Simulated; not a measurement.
# O8V4, r2SCAN: a self-consistent calculation at fixed positions

Program: an electronic-structure code (development build), plane waves with its own PAW datasets. The cell is strained, with displaced atoms. It was generated, and needn't be a real material.

## Input

Lengths are in Å, energies in eV and positions fractional. Keys for the starting density, mixing and convergence are left out.

```yaml
crystal:
  lattice:
    - [4.66895837, 2.89621332, -0.01406198]
    - [4.65400608, -2.87264718, -0.01586487]
    - [0.03928885, -0.0013562, -4.66185155]
  atoms:
    - { symbol: O, position: [0.13233499, 0.11617243, 0.21544482] }
    - { symbol: O, position: [0.88383807, 0.87761471, 0.77184921] }
    - { symbol: V, position: [0.25862603, 0.74701832, 0.00691243] }
    - { symbol: V, position: [0.74166841, 0.26786307, 0.99551528] }
    - { symbol: V, position: [0.24708786, 0.23888895, 0.50779908] }
    - { symbol: V, position: [0.74939993, 0.77183842, 0.49591267] }
    - { symbol: O, position: [0.35657981, 0.90884274, 0.68620791] }
    - { symbol: O, position: [0.10448672, 0.61950402, 0.2808777] }
    - { symbol: O, position: [0.63198642, 0.10308276, 0.30160045] }
    - { symbol: O, position: [0.8956979, 0.36776762, 0.68925084] }
    - { symbol: O, position: [0.61625017, 0.6142487, 0.21639453] }
    - { symbol: O, position: [0.3878952, 0.39117294, 0.82142058] }
kpoints:
  mp_grid: { grid: [4, 4, 4], shift: [0.5, 0.0, 0.5] }
magnetization:
  spin_polarized: false
scf:
  occupations: { method: fermi_dirac }
  lower_state_search: "off"
hamiltonian:
  pseudopotentials: { kind: paw }
  xc: r2scan
basis:
  ecutwfc: 500
```

## Result

- Free energy: -16225.2793 eV per cell, -1352.1066 eV per atom (its zero depends on the PAW datasets)
- Energy extrapolated to zero smearing: -16225.1588 eV per cell
- Valence electrons: 100
- k-points at the start of the run: 32
- Spin: not polarised

Electrons near each atom are the smooth valence density's integral over a sphere (radii in Å: O 0.95, V 1.40). The spheres may overlap, only waves up to 11 Å⁻¹ are summed, and the values aren't ionic charges.

| Atom | Electrons |
|---|---|
| O 1 | 5.73 |
| O 2 | 5.74 |
| V 3 | 12.97 |
| V 4 | 12.89 |
| V 5 | 13.33 |
| V 6 | 13.46 |
| O 7 | 5.75 |
| O 8 | 5.72 |
| O 9 | 5.74 |
| O 10 | 5.73 |
| O 11 | 5.72 |
| O 12 | 5.72 |

Long-wave Fourier components of the smooth valence density, as the integral over the cell of the density times exp(-iG·r), in electrons:

| h k l | d, Å | Re | Im |
|---|---|---|---|
| 1 0 0 | 4.917 | 0.12 | -0.54 |
| 0 1 0 | 4.894 | 1.70 | -0.35 |
| 0 0 1 | 4.662 | -1.48 | -0.72 |
| 1 1 0 | 4.661 | -0.16 | -0.63 |
| 1 0 1 | 3.392 | -1.66 | -0.47 |
| 0 1 1 | 3.387 | -3.05 | 0.40 |
| 1 0 -1 | 3.373 | -2.75 | -1.93 |
| 0 1 -1 | 3.364 | -7.14 | -0.79 |
| 1 1 1 | 3.316 | 35.3 | 1.20 |
| 1 1 -1 | 3.277 | 35.5 | 0.10 |
| 1 -1 0 | 2.884 | 0.41 | -0.88 |
| 2 1 0 | 2.742 | -5.25 | 0.27 |
| 1 2 0 | 2.730 | -6.71 | -0.42 |
| 2 0 0 | 2.458 | -26.0 | -0.42 |

This state isn't known to be the ground state.
